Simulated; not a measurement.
# HoBi, a composed functional: a self-consistent calculation at fixed positions

Program: an electronic-structure code (development build), plane waves with its own PAW datasets. The cell is a known structure type with other elements put in, at an estimated volume. It was generated, and needn't be a real material.

## Input

Lengths are in Å, energies in eV and positions fractional. Keys for the starting density, mixing and convergence are left out.

```yaml
crystal:
  lattice:
    - [0.0, 3.178676, 3.178676]
    - [3.178676, 0.0, 3.178676]
    - [3.178676, 3.178676, 0.0]
  atoms:
    - { symbol: Ho, position: [0.0, 0.0, 0.0] }
    - { symbol: Bi, position: [0.5, 0.5, 0.5] }
kpoints:
  mp_grid: { grid: [5, 5, 5], shift: [0.0, 0.0, 0.0] }
magnetization:
  spin_polarized: false
scf:
  occupations: { method: gaussian, width: 0.0867 }
  lower_state_search: "off"
hamiltonian:
  pseudopotentials: { kind: paw }
  xc: { exchange: rpw86, correlation: lyp }
basis:
  ecutwfc: 420
```

## Result

- Free energy: -23841.6231 eV per cell, -11920.8116 eV per atom (its zero depends on the PAW datasets)
- Energy extrapolated to zero smearing: -23841.5322 eV per cell
- Valence electrons: 36
- k-points at the start of the run: 10
- Spin: not polarised

Electrons near each atom are the smooth valence density's integral over a sphere (radii in Å: Ho 1.40, Bi 1.40). The spheres may overlap, only waves up to 11 Å⁻¹ are summed, and the values aren't ionic charges.

| Atom | Electrons |
|---|---|
| Ho 1 | 18.93 |
| Bi 2 | 13.09 |

Long-wave Fourier components of the smooth valence density, as its integral over the cell times exp(-iG·r), in electrons:

| h k l | d, Å | Re | Im |
|---|---|---|---|
| 0 1 0 | 3.670 | 5.64 | 0.00 |
| 1 0 0 | 3.670 | 5.64 | 0.00 |
| 1 1 1 | 3.670 | 5.64 | 0.00 |
| 0 0 1 | 3.670 | 5.64 | 0.00 |
| 0 1 1 | 3.179 | 22.5 | 0.00 |
| 1 0 1 | 3.179 | 22.5 | 0.00 |
| 1 1 0 | 3.179 | 22.5 | 0.00 |
| 1 -1 0 | 2.248 | 16.0 | 0.00 |
| 0 1 -1 | 2.248 | 16.0 | 0.00 |
| 1 0 -1 | 2.248 | 16.0 | 0.00 |
| 1 1 2 | 2.248 | 16.0 | 0.00 |
| 1 2 1 | 2.248 | 16.0 | 0.00 |
| 2 1 1 | 2.248 | 16.0 | 0.00 |
| 1 -1 1 | 1.917 | 5.04 | 0.00 |

A later search on this cell and these settings reached a state 95 meV per atom lower, so the state above isn't the ground state.
